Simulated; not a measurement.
# Bi2CdGeSe4, a composed functional: a self-consistent calculation at fixed positions

Program: an electronic-structure code (development build), plane waves with its own PAW datasets. The cell is a known structure type with other elements put in, then strained and with its atoms displaced. It was generated, and needn't be a real material.

## Input

Lengths are in Å, energies in eV and positions fractional. Keys for the starting density, mixing and convergence are left out.

```yaml
crystal:
  lattice:
    - [-4.114099, 4.108832, 3.463248]
    - [4.116128, -4.115277, 3.473286]
    - [4.112138, 4.113317, -3.470882]
  atoms:
    - { symbol: Bi, position: [0.499333, 0.009736, 0.553179] }
    - { symbol: Bi, position: [0.015423, 0.507191, 0.517062] }
    - { symbol: Cd, position: [0.497606, 0.518285, 0.006296] }
    - { symbol: Ge, position: [0.958439, 0.977732, 0.964628] }
    - { symbol: Se, position: [0.903314, 0.96105, 0.343001] }
    - { symbol: Se, position: [0.057021, 0.441802, 0.043657] }
    - { symbol: Se, position: [0.630124, 0.583323, 0.669654] }
    - { symbol: Se, position: [0.405278, 0.079791, 0.046902] }
kpoints:
  mp_grid: { grid: [4, 4, 3], shift: [0.5, 0.0, 0.0] }
magnetization:
  spin_polarized: false
scf:
  occupations: { method: fermi_dirac }
  lower_state_search: "off"
hamiltonian:
  pseudopotentials: { kind: paw }
  xc: { exchange: { slater: 0.4, pbe: 0.6 }, correlation: lda }
basis:
  ecutwfc: 420
```

## Result

- Free energy: -59010.7183 eV per cell, -7376.3398 eV per atom (its zero depends on the PAW datasets)
- Energy extrapolated to zero smearing: -59010.6394 eV per cell
- Valence electrons: 128
- k-points at the start of the run: 24
- Spin: not polarised

Electrons near each atom are the smooth valence density's integral over a sphere (radii in Å: Bi 1.40, Cd 1.40, Ge 1.40, Se 1.40). The spheres may overlap, only waves up to 11 Å⁻¹ are summed, and the values aren't ionic charges.

| Atom | Electrons |
|---|---|
| Bi 1 | 12.60 |
| Bi 2 | 12.61 |
| Cd 3 | 18.65 |
| Ge 4 | 12.80 |
| Se 5 | 14.88 |
| Se 6 | 14.81 |
| Se 7 | 15.00 |
| Se 8 | 14.85 |

Long-wave Fourier components of the smooth valence density, as its integral over the cell times exp(-iG·r), in electrons:

| h k l | d, Å | Re | Im |
|---|---|---|---|
| 1 -1 0 | 5.817 | 15.1 | 1.30 |
| 0 0 1 | 5.815 | 18.6 | -0.15 |
| 0 1 -1 | 5.307 | -0.69 | 3.28 |
| 0 1 0 | 5.305 | -4.55 | 2.12 |
| 1 0 -1 | 5.302 | -0.19 | -0.10 |
| 1 0 0 | 5.297 | -2.26 | 7.05 |
| 1 -1 -1 | 4.114 | 12.9 | -2.32 |
| 1 -1 1 | 4.111 | 24.9 | 2.35 |
| 1 1 -1 | 3.468 | -3.29 | 0.11 |
| 1 -2 0 | 3.253 | 2.21 | -27.6 |
| 1 -2 1 | 3.252 | -2.30 | -42.6 |
| 0 1 -2 | 3.251 | -2.90 | -29.8 |
| 1 0 -2 | 3.250 | 3.96 | -38.2 |
| 0 1 1 | 3.249 | -11.5 | -23.8 |

This state isn't known to be the ground state.
